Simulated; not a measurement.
# Mn2Sn2F12, PBE +U: a self-consistent calculation at fixed positions

Program: an electronic-structure code (development build), plane waves with its own PAW datasets. The cell is a known structure type with other elements put in, at an estimated volume. It was generated, and needn't be a real material.

## Input

Lengths are in Å, energies in eV and positions fractional. Keys for the starting density, mixing and convergence are left out.

```yaml
crystal:
  lattice:
    - [2.58914837, 4.48453266, 0.0]
    - [-5.17829674, 8.96906532, 0.0]
    - [-2.58914837, 1.49484057, 4.61108535]
  atoms:
    - { symbol: Mn, position: [0.5, 0.0, 0.5], spin: 4.5 }
    - { symbol: Mn, position: [0.5, 0.5, 0.5], spin: -4.5 }
    - { symbol: Sn, position: [0.0, 0.0, 0.0] }
    - { symbol: Sn, position: [0.0, 0.5, 0.0] }
    - { symbol: F, position: [0.421, 0.28, 0.249] }
    - { symbol: F, position: [0.421, 0.78, 0.249] }
    - { symbol: F, position: [0.019, 0.086, 0.249] }
    - { symbol: F, position: [0.019, 0.586, 0.249] }
    - { symbol: F, position: [0.809, 0.385, 0.249] }
    - { symbol: F, position: [0.809, 0.885, 0.249] }
    - { symbol: F, position: [0.579, 0.22, 0.751] }
    - { symbol: F, position: [0.579, 0.72, 0.751] }
    - { symbol: F, position: [0.981, 0.414, 0.751] }
    - { symbol: F, position: [0.981, 0.914, 0.751] }
    - { symbol: F, position: [0.191, 0.115, 0.751] }
    - { symbol: F, position: [0.191, 0.615, 0.751] }
kpoints:
  mp_grid: { grid: [4, 3, 4], shift: [0.5, 0.5, 0.0] }
magnetization:
  spin_polarized: true
scf:
  occupations: { method: fermi_dirac }
  lower_state_search: "off"
hamiltonian:
  pseudopotentials: { kind: paw }
  xc: pbe
  hubbard:
    projectors: all-electron-ortho-atomic
    sites: [{ species: Mn, l: d, u_eff: 6.09 }]
basis:
  ecutwfc: 420
```

## Result

- Free energy: -29548.5368 eV per cell, -1846.7835 eV per atom (its zero depends on the PAW datasets)
- Energy extrapolated to zero smearing: -29548.5368 eV per cell
- Valence electrons: 142
- k-points at the start of the run: 24
- Spin: collinear
- Total spin moment of the cell: about 0.0 μB

Electrons near each atom are the smooth valence density's integral over a sphere (radii in Å: Mn 1.40, Sn 1.40, F 0.96). The spheres may overlap, only waves up to 11 Å⁻¹ are summed, and the values aren't ionic charges. The spin moments are the program's own, from other spheres that don't overlap.

| Atom | Electrons | Spin moment, μB |
|---|---|---|
| Mn 1 | 13.41 | 4.50 |
| Mn 2 | 13.41 | -4.50 |
| Sn 3 | 12.94 | 0.00 |
| Sn 4 | 12.94 | 0.00 |
| F 5 | 6.72 | 0.00 |
| F 6 | 6.72 | 0.00 |
| F 7 | 6.72 | 0.01 |
| F 8 | 6.72 | -0.01 |
| F 9 | 6.72 | 0.00 |
| F 10 | 6.72 | 0.00 |
| F 11 | 6.72 | 0.00 |
| F 12 | 6.72 | 0.00 |
| F 13 | 6.72 | -0.01 |
| F 14 | 6.72 | 0.01 |
| F 15 | 6.72 | 0.00 |
| F 16 | 6.72 | 0.00 |

Long-wave Fourier components of the smooth valence density, as its integral over the cell times exp(-iG·r), in electrons:

| h k l | d, Å | Re | Im |
|---|---|---|---|
| 0 0 1 | 4.611 | -3.08 | 0.00 |
| 0 2 1 | 4.266 | 8.25 | 0.00 |
| 1 0 0 | 4.266 | 8.25 | 0.00 |
| 1 2 0 | 4.266 | 8.25 | 0.00 |
| 0 2 0 | 3.763 | 33.2 | 0.00 |
| 1 0 -1 | 3.763 | 33.2 | 0.00 |
| 1 2 1 | 3.763 | 33.2 | 0.00 |
| 1 2 -1 | 2.739 | 41.4 | 0.00 |
| 0 2 2 | 2.739 | 41.4 | 0.00 |
| 1 0 1 | 2.739 | 41.4 | 0.00 |
| 1 -2 -1 | 2.589 | 6.25 | 0.00 |
| 1 4 1 | 2.589 | 6.25 | 0.00 |
| 2 2 0 | 2.589 | 6.25 | 0.00 |
| 0 2 -1 | 2.355 | -13.7 | 0.00 |

This state isn't known to be the ground state.
